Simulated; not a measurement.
# Cl4Bi2Ag2S2, Hartree-Fock: a self-consistent calculation at fixed positions

Program: an electronic-structure code (development build), plane waves with its own PAW datasets. The cell is strained, with displaced atoms. It was generated, and needn't be a real material.

## Input

Lengths are in Å, energies in eV and positions fractional. Keys for the starting density, mixing and convergence are left out.

```yaml
crystal:
  lattice:
    - [4.066466, 0.017494, -0.056212]
    - [2.003029, -7.114375, -0.007109]
    - [0.124909, 0.027024, -8.485446]
  atoms:
    - { symbol: Cl, position: [0.38765, 0.275039, 0.435108] }
    - { symbol: Cl, position: [0.645778, 0.684656, 0.920037] }
    - { symbol: Cl, position: [0.652381, 0.7007, 0.561623] }
    - { symbol: Cl, position: [0.331413, 0.334303, 0.05465] }
    - { symbol: Bi, position: [0.351564, 0.399396, 0.750091] }
    - { symbol: Bi, position: [0.691726, 0.576248, 0.238617] }
    - { symbol: Ag, position: [0.01226, 0.017686, 0.497678] }
    - { symbol: Ag, position: [0.003697, 0.980209, 0.018478] }
    - { symbol: S, position: [0.911352, 0.155446, 0.754706] }
    - { symbol: S, position: [0.04881, 0.822796, 0.264623] }
kpoints:
  mp_grid: { grid: [3, 2, 1], shift: [0, 0, 0] }
magnetization:
  spin_polarized: false
scf:
  occupations: { method: fermi_dirac }
hamiltonian:
  pseudopotentials: { kind: paw }
  xc: hf
basis:
  ecutwfc: 420
```

## Result

The hybrid ran on the mesh above. Its free energy and density were then corrected to a 5×3×2 mesh, by adding the change that a PBE run showed between the two meshes.

- Free energy: -45628.9057 eV per cell, -4562.8906 eV per atom (its zero depends on the PAW datasets)
- Valence electrons: 108
- k-points at the start of the run: 4
- Spin: not polarised

Electrons near each atom are the smooth valence density's integral over a sphere (radii in Å: Cl 1.28, Bi 1.40, Ag 1.40, S 1.32). The spheres may overlap, only waves up to 11 Å⁻¹ are summed, and the values aren't ionic charges.

| Atom | Electrons |
|---|---|
| Cl 1 | 6.30 |
| Cl 2 | 6.28 |
| Cl 3 | 6.27 |
| Cl 4 | 6.31 |
| Bi 5 | 12.45 |
| Bi 6 | 12.37 |
| Ag 7 | 18.10 |
| Ag 8 | 18.02 |
| S 9 | 5.49 |
| S 10 | 5.48 |

Long-wave Fourier components of the smooth valence density, as its integral over the cell times exp(-iG·r), in electrons:

| h k l | d, Å | Re | Im |
|---|---|---|---|
| 0 0 1 | 8.483 | 0.26 | -1.41 |
| 0 1 0 | 7.123 | 9.68 | -0.89 |
| 0 1 -1 | 5.471 | -15.4 | 4.94 |
| 0 1 1 | 5.439 | 8.77 | 2.70 |
| 0 0 2 | 4.241 | 15.6 | -2.39 |
| 1 0 0 | 3.918 | 15.6 | 1.09 |
| 1 1 0 | 3.900 | 24.2 | 0.24 |
| 0 1 -2 | 3.654 | 35.0 | 1.43 |
| 0 1 2 | 3.635 | 36.9 | -0.48 |
| 1 0 1 | 3.597 | 8.01 | -4.25 |
| 1 1 1 | 3.579 | -7.69 | 2.76 |
| 0 2 0 | 3.561 | 19.2 | 0.52 |
| 1 0 -1 | 3.518 | -6.81 | 4.72 |
| 1 1 -1 | 3.510 | 8.64 | 3.53 |

This state isn't known to be the ground state.
